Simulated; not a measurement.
# CdCl2, PBE: a self-consistent calculation at fixed positions

Program: an electronic-structure code (development build), plane waves with its own PAW datasets. The cell is a crystal's, with a point defect. It was generated, and needn't be a real material.

## Input

Lengths are in Å, energies in eV and positions fractional. Keys for the starting density, mixing and convergence are left out.

```yaml
crystal:
  lattice:
    - [3.904822, -0.058841, 0.007513]
    - [-2.003369, 3.336432, 0.002741]
    - [0.045841, -2.192817, 5.933823]
  atoms:
    - { symbol: Cd, position: [0.903804, 0.923305, 0.970328] }
    - { symbol: Cl, position: [0.165576, 0.455878, 0.750685] }
    - { symbol: Cl, position: [0.758577, 0.539906, 0.285919] }
kpoints:
  mp_grid: { grid: [6, 6, 3], shift: [0.5, 0.5, 0.0] }
magnetization:
  spin_polarized: false
scf:
  occupations: { method: fermi_dirac, width: 0.0385 }
  lower_state_search: "off"
hamiltonian:
  pseudopotentials: { kind: paw }
  xc: pbe
basis:
  ecutwfc: 420
```

## Result

- Free energy: -10416.3826 eV per cell, -3472.1275 eV per atom (its zero depends on the PAW datasets)
- Energy extrapolated to zero smearing: -10416.3826 eV per cell
- Valence electrons: 34
- k-points at the start of the run: 54
- Spin: not polarised

Electrons near each atom are the smooth valence density's integral over a sphere (radii in Å: Cd 1.40, Cl 1.28). The spheres may overlap, only waves up to 11 Å⁻¹ are summed, and the values aren't ionic charges.

| Atom | Electrons |
|---|---|
| Cd 1 | 18.53 |
| Cl 2 | 6.21 |
| Cl 3 | 6.13 |

Long-wave Fourier components of the smooth valence density, as its integral over the cell times exp(-iG·r), in electrons:

| h k l | d, Å | Re | Im |
|---|---|---|---|
| 0 0 1 | 5.938 | 16.0 | 3.29 |
| 1 -1 0 | 3.346 | 14.0 | 1.69 |
| 1 0 0 | 3.264 | 13.8 | 8.55 |
| 0 1 -1 | 3.248 | 12.3 | 3.93 |
| 1 -1 1 | 3.184 | 5.76 | 3.42 |
| 0 1 0 | 3.103 | 5.04 | 6.29 |
| 1 0 -1 | 3.103 | 5.79 | 3.08 |
| 0 0 2 | 2.969 | 5.86 | 6.45 |
| 1 -1 -1 | 2.704 | 18.1 | 1.15 |
| 1 0 1 | 2.667 | 14.0 | 9.49 |
| 0 1 -2 | 2.649 | 17.8 | 2.70 |
| 1 -1 2 | 2.464 | 11.3 | 5.50 |
| 0 1 1 | 2.428 | 10.6 | 6.92 |
| 1 0 -2 | 2.421 | 10.7 | 2.42 |

This state isn't known to be the ground state.
